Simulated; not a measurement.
# B4Gd2C4, RPBE: a self-consistent calculation at fixed positions

Program: an electronic-structure code (development build), plane waves with its own PAW datasets. The cell is a known structure type with other elements put in, then strained and with its atoms displaced. It was generated, and needn't be a real material.

## Input

Lengths are in Å, energies in eV and positions fractional. Keys for the starting density, mixing and convergence are left out.

```yaml
crystal:
  lattice:
    - [5.401432, 0.014974, -0.019207]
    - [0.014974, 5.365603, -0.019688]
    - [-0.012629, -0.012945, 3.56105]
  atoms:
    - { symbol: B, position: [0.370174, 0.855049, 0.514515] }
    - { symbol: B, position: [0.146715, 0.361963, 0.483128] }
    - { symbol: B, position: [0.63319, 0.144158, 0.496644] }
    - { symbol: B, position: [0.867805, 0.641491, 0.512488] }
    - { symbol: Gd, position: [0.009855, 0.004283, 0.000173] }
    - { symbol: Gd, position: [0.493435, 0.505942, 0.980024] }
    - { symbol: C, position: [0.15221, 0.652808, 0.47198] }
    - { symbol: C, position: [0.346502, 0.158251, 0.48758] }
    - { symbol: C, position: [0.849483, 0.323713, 0.493025] }
    - { symbol: C, position: [0.656782, 0.851626, 0.506382] }
kpoints:
  mp_grid: { grid: [4, 4, 5], shift: [0.0, 0.0, 0.0] }
magnetization:
  spin_polarized: false
scf:
  occupations: { method: cold, width: 0.1659 }
  lower_state_search: "off"
hamiltonian:
  pseudopotentials: { kind: paw }
  xc: rpbe
basis:
  ecutwfc: 420
```

## Result

- Free energy: -20312.0709 eV per cell, -2031.2071 eV per atom (its zero depends on the PAW datasets)
- Energy extrapolated to zero smearing: -20312.0955 eV per cell
- Valence electrons: 64
- k-points at the start of the run: 42
- Spin: not polarised

Electrons near each atom are the smooth valence density's integral over a sphere (radii in Å: B 1.15, Gd 1.40, C 1.06). The spheres may overlap, only waves up to 11 Å⁻¹ are summed, and the values aren't ionic charges.

| Atom | Electrons |
|---|---|
| B 1 | 3.73 |
| B 2 | 3.86 |
| B 3 | 3.94 |
| B 4 | 3.62 |
| Gd 5 | 15.98 |
| Gd 6 | 15.99 |
| C 7 | 4.33 |
| C 8 | 4.33 |
| C 9 | 4.22 |
| C 10 | 4.30 |

Long-wave Fourier components of the smooth valence density, as its integral over the cell times exp(-iG·r), in electrons:

| h k l | d, Å | Re | Im |
|---|---|---|---|
| 1 0 0 | 5.401 | -0.06 | -1.62 |
| 0 1 0 | 5.365 | 0.32 | -0.19 |
| 1 1 0 | 3.817 | 18.5 | -0.46 |
| 1 -1 0 | 3.796 | 18.3 | 1.10 |
| 0 0 1 | 3.561 | 5.93 | 0.85 |
| 1 0 -1 | 2.983 | 0.65 | 0.61 |
| 0 1 -1 | 2.977 | 0.17 | 1.40 |
| 1 0 1 | 2.963 | -0.40 | -2.74 |
| 0 1 1 | 2.957 | -0.53 | -0.58 |
| 2 0 0 | 2.701 | 15.2 | -0.32 |
| 0 2 0 | 2.683 | 14.3 | -1.43 |
| 1 1 -1 | 2.617 | 22.4 | -2.32 |
| 1 -1 1 | 2.597 | 22.5 | 1.48 |
| 1 -1 -1 | 2.597 | 22.8 | -1.47 |

This state isn't known to be the ground state.
